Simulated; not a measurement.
# Li2Cu, PBE: a self-consistent calculation at fixed positions

Program: an electronic-structure code (development build), plane waves with its own PAW datasets. The cell is disordered. It was generated, and needn't be a real material.

## Input

Lengths are in Å, energies in eV and positions fractional. Keys for the starting density, mixing and convergence are left out.

```yaml
crystal:
  lattice:
    - [4.32076, 0.132914, -0.000823]
    - [-0.967894, 3.970719, -0.751231]
    - [-0.030272, 0.182084, 3.108754]
  atoms:
    - { symbol: Li, position: [0.381142, 0.604174, 0.034713] }
    - { symbol: Li, position: [0.798812, 0.42522, 0.503359] }
    - { symbol: Cu, position: [0.173662, 0.021265, 0.595043] }
kpoints:
  mp_grid: { grid: [4, 5, 6], shift: [0.0, 0.5, 0.5] }
magnetization:
  spin_polarized: false
scf:
  occupations: { method: fermi_dirac }
  lower_state_search: "off"
hamiltonian:
  pseudopotentials: { kind: paw }
  xc: pbe
basis:
  ecutwfc: 420
```

## Result

- Free energy: -7033.8705 eV per cell, -2344.6235 eV per atom (its zero depends on the PAW datasets)
- Energy extrapolated to zero smearing: -7033.8501 eV per cell
- Valence electrons: 25
- k-points at the start of the run: 60
- Spin: not polarised

Electrons near each atom are the smooth valence density's integral over a sphere (radii in Å: Li 1.40, Cu 1.40). The spheres may overlap, only waves up to 11 Å⁻¹ are summed, and the values aren't ionic charges.

| Atom | Electrons |
|---|---|
| Li 1 | 2.69 |
| Li 2 | 2.58 |
| Cu 3 | 18.21 |

Long-wave Fourier components of the smooth valence density, as its integral over the cell times exp(-iG·r), in electrons:

| h k l | d, Å | Re | Im |
|---|---|---|---|
| 1 0 0 | 4.230 | 6.66 | -14.1 |
| 0 1 0 | 4.036 | 12.5 | -1.82 |
| 1 -1 0 | 3.276 | 7.67 | -11.8 |
| 0 0 1 | 3.089 | -12.2 | 7.94 |
| 1 1 0 | 2.659 | 6.57 | -14.3 |
| 0 1 -1 | 2.618 | -12.1 | -4.54 |
| 1 0 -1 | 2.536 | -13.1 | 3.37 |
| 1 0 1 | 2.455 | -0.41 | 10.6 |
| 1 -1 1 | 2.339 | 1.55 | 15.3 |
| 0 1 1 | 2.316 | -8.95 | 10.3 |
| 1 -1 -1 | 2.166 | -10.3 | 6.94 |
| 1 1 -1 | 2.129 | -8.47 | 9.00 |
| 2 0 0 | 2.115 | -7.96 | -7.30 |
| 2 -1 0 | 2.055 | -3.83 | -12.9 |

This state isn't known to be the ground state.
